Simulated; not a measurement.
# O9Ta2Na2Ca3Ga, PBE: a self-consistent calculation at fixed positions

Program: an electronic-structure code (development build), plane waves with its own PAW datasets. The cell is a crystal's, with a point defect. It was generated, and needn't be a real material.

## Input

Lengths are in Å, energies in eV and positions fractional. Keys for the starting density, mixing and convergence are left out.

```yaml
crystal:
  lattice:
    - [2.988721, 5.007709, 0.0282]
    - [-2.925983, 4.971487, 0.016757]
    - [-2.931147, 1.68081, 8.322801]
  atoms:
    - { symbol: O, position: [0.159192, 0.044709, 0.322711] }
    - { symbol: O, position: [0.802449, 0.828135, 0.314121] }
    - { symbol: O, position: [0.372556, 0.469672, 0.318625] }
    - { symbol: O, position: [0.220334, 0.94769, 0.687509] }
    - { symbol: O, position: [0.64011, 0.152393, 0.686688] }
    - { symbol: O, position: [0.837447, 0.531064, 0.686216] }
    - { symbol: O, position: [0.263656, 0.736827, 0.995005] }
    - { symbol: O, position: [0.001414, 0.261036, 0.003861] }
    - { symbol: O, position: [0.729217, 0.01197, 0.987976] }
    - { symbol: Ta, position: [0.074894, 0.843729, 0.187898] }
    - { symbol: Ta, position: [0.93204, 0.138797, 0.793107] }
    - { symbol: Na, position: [0.215241, 0.579858, 0.602668] }
    - { symbol: Na, position: [0.79518, 0.397232, 0.403364] }
    - { symbol: Ca, position: [0.381191, 0.25628, 0.108966] }
    - { symbol: Ca, position: [0.61911, 0.747061, 0.893468] }
    - { symbol: Ca, position: [0.482842, 0.016399, 0.495411] }
    - { symbol: Ga, position: [0.47122, 0.792454, 0.136691] }
kpoints:
  mp_grid: { grid: [4, 4, 2], shift: [0.5, 0.5, 0.5] }
magnetization:
  spin_polarized: false
scf:
  occupations: { method: fermi_dirac }
  lower_state_search: "off"
hamiltonian:
  pseudopotentials: { kind: paw }
  xc: pbe
basis:
  ecutwfc: 420
```

## Result

- Free energy: -37191.1955 eV per cell, -2187.7174 eV per atom (its zero depends on the PAW datasets)
- Energy extrapolated to zero smearing: -37191.1306 eV per cell
- Valence electrons: 141
- k-points at the start of the run: 16
- Spin: not polarised

Electrons near each atom are the smooth valence density's integral over a sphere (radii in Å: O 0.95, Ta 1.40, Na 1.40, Ca 1.40, Ga 1.40). The spheres may overlap, only waves up to 11 Å⁻¹ are summed, and the values aren't ionic charges.

| Atom | Electrons |
|---|---|
| O 1 | 5.60 |
| O 2 | 5.66 |
| O 3 | 5.71 |
| O 4 | 5.68 |
| O 5 | 5.71 |
| O 6 | 5.68 |
| O 7 | 5.77 |
| O 8 | 5.63 |
| O 9 | 5.67 |
| Ta 10 | 11.66 |
| Ta 11 | 11.62 |
| Na 12 | 8.26 |
| Na 13 | 8.38 |
| Ca 14 | 8.68 |
| Ca 15 | 8.72 |
| Ca 16 | 8.53 |
| Ga 17 | 12.74 |

Long-wave Fourier components of the smooth valence density, as its integral over the cell times exp(-iG·r), in electrons:

| h k l | d, Å | Re | Im |
|---|---|---|---|
| 0 0 1 | 8.321 | 10.2 | -8.32 |
| 1 0 0 | 5.019 | -3.01 | -3.15 |
| 0 1 1 | 4.961 | 22.0 | 8.19 |
| 1 1 0 | 4.884 | 9.11 | -10.6 |
| 1 0 -1 | 4.721 | 11.1 | -8.82 |
| 0 1 0 | 4.688 | 18.3 | 9.74 |
| 1 1 1 | 4.647 | 8.54 | -5.18 |
| 0 0 2 | 4.160 | -6.12 | -10.4 |
| 1 0 1 | 3.971 | -14.2 | 6.77 |
| 0 1 2 | 3.933 | 4.58 | -4.29 |
| 1 1 -1 | 3.880 | 0.90 | -6.97 |
| 1 0 -2 | 3.559 | 9.40 | -9.29 |
| 0 1 -1 | 3.552 | 0.51 | 9.07 |
| 1 1 2 | 3.545 | -2.16 | 1.50 |

This state isn't known to be the ground state.
